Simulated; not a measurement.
# Fe4Lu2F7Cu, r2SCAN: a self-consistent calculation at fixed positions

Program: an electronic-structure code (development build), plane waves with its own PAW datasets. The cell is a stack of two films. It was generated, and needn't be a real material.

## Input

Lengths are in Å, energies in eV and positions fractional. Keys for the starting density, mixing and convergence are left out.

```yaml
crystal:
  lattice:
    - [4.996682, 0.131637, -0.037978]
    - [2.612342, 4.553071, 0.055785]
    - [-0.067726, 0.153973, 8.907878]
  atoms:
    - { symbol: Fe, position: [0.575738, 0.265005, 0.373052] }
    - { symbol: Fe, position: [0.070266, 0.26619, 0.371128] }
    - { symbol: Fe, position: [0.403226, 0.109155, 0.141934] }
    - { symbol: Fe, position: [0.548676, 0.79225, 0.372251] }
    - { symbol: Lu, position: [0.737478, 0.430625, 0.088462] }
    - { symbol: Lu, position: [0.067636, 0.765287, 0.193676] }
    - { symbol: F, position: [0.838137, 0.73344, 0.590408] }
    - { symbol: F, position: [0.002654, 0.406182, 0.821113] }
    - { symbol: F, position: [0.841744, 0.230619, 0.590542] }
    - { symbol: F, position: [0.334209, 0.73676, 0.588723] }
    - { symbol: F, position: [0.505415, 0.900023, 0.823961] }
    - { symbol: F, position: [0.997502, 0.900694, 0.821075] }
    - { symbol: F, position: [0.338157, 0.240277, 0.590911] }
    - { symbol: Cu, position: [0.502026, 0.401364, 0.817954] }
kpoints:
  mp_grid: { grid: [4, 4, 2], shift: [0.0, 0.0, 0.0] }
magnetization:
  spin_polarized: false
scf:
  occupations: { method: fermi_dirac }
  lower_state_search: "off"
hamiltonian:
  pseudopotentials: { kind: paw }
  xc: r2scan
basis:
  ecutwfc: 500
```

## Result

- Free energy: -59710.7321 eV per cell, -4265.0523 eV per atom (its zero depends on the PAW datasets)
- Energy extrapolated to zero smearing: -59710.3534 eV per cell
- Valence electrons: 182
- k-points at the start of the run: 20
- Spin: not polarised

Electrons near each atom are the smooth valence density's integral over a sphere (radii in Å: Fe 1.40, Lu 1.40, F 0.96, Cu 1.40). The spheres may overlap, only waves up to 11 Å⁻¹ are summed, and the values aren't ionic charges.

| Atom | Electrons |
|---|---|
| Fe 1 | 15.44 |
| Fe 2 | 15.50 |
| Fe 3 | 15.57 |
| Fe 4 | 15.45 |
| Lu 5 | 22.90 |
| Lu 6 | 22.90 |
| F 7 | 6.47 |
| F 8 | 6.53 |
| F 9 | 6.54 |
| F 10 | 6.51 |
| F 11 | 6.49 |
| F 12 | 6.50 |
| F 13 | 6.54 |
| Cu 14 | 17.70 |

Long-wave Fourier components of the smooth valence density, as its integral over the cell times exp(-iG·r), in electrons:

| h k l | d, Å | Re | Im |
|---|---|---|---|
| 0 0 1 | 8.903 | -0.61 | -29.5 |
| 0 1 0 | 4.481 | -13.6 | -16.3 |
| 1 1 0 | 4.460 | 7.93 | -4.15 |
| 0 0 2 | 4.452 | -23.5 | -0.15 |
| 1 0 0 | 4.267 | -16.4 | 8.83 |
| 0 1 1 | 4.059 | -9.13 | -6.87 |
| 1 1 1 | 3.992 | 4.95 | 9.66 |
| 1 1 -1 | 3.984 | 17.0 | -6.09 |
| 0 1 -1 | 3.948 | -14.8 | 9.62 |
| 1 0 -1 | 3.895 | 2.60 | 14.0 |
| 1 0 1 | 3.803 | 2.03 | -1.09 |
| 0 1 2 | 3.214 | 7.88 | -11.2 |
| 1 1 2 | 3.155 | -1.49 | -24.4 |
| 1 1 -2 | 3.147 | -7.79 | -18.7 |

This state isn't known to be the ground state.
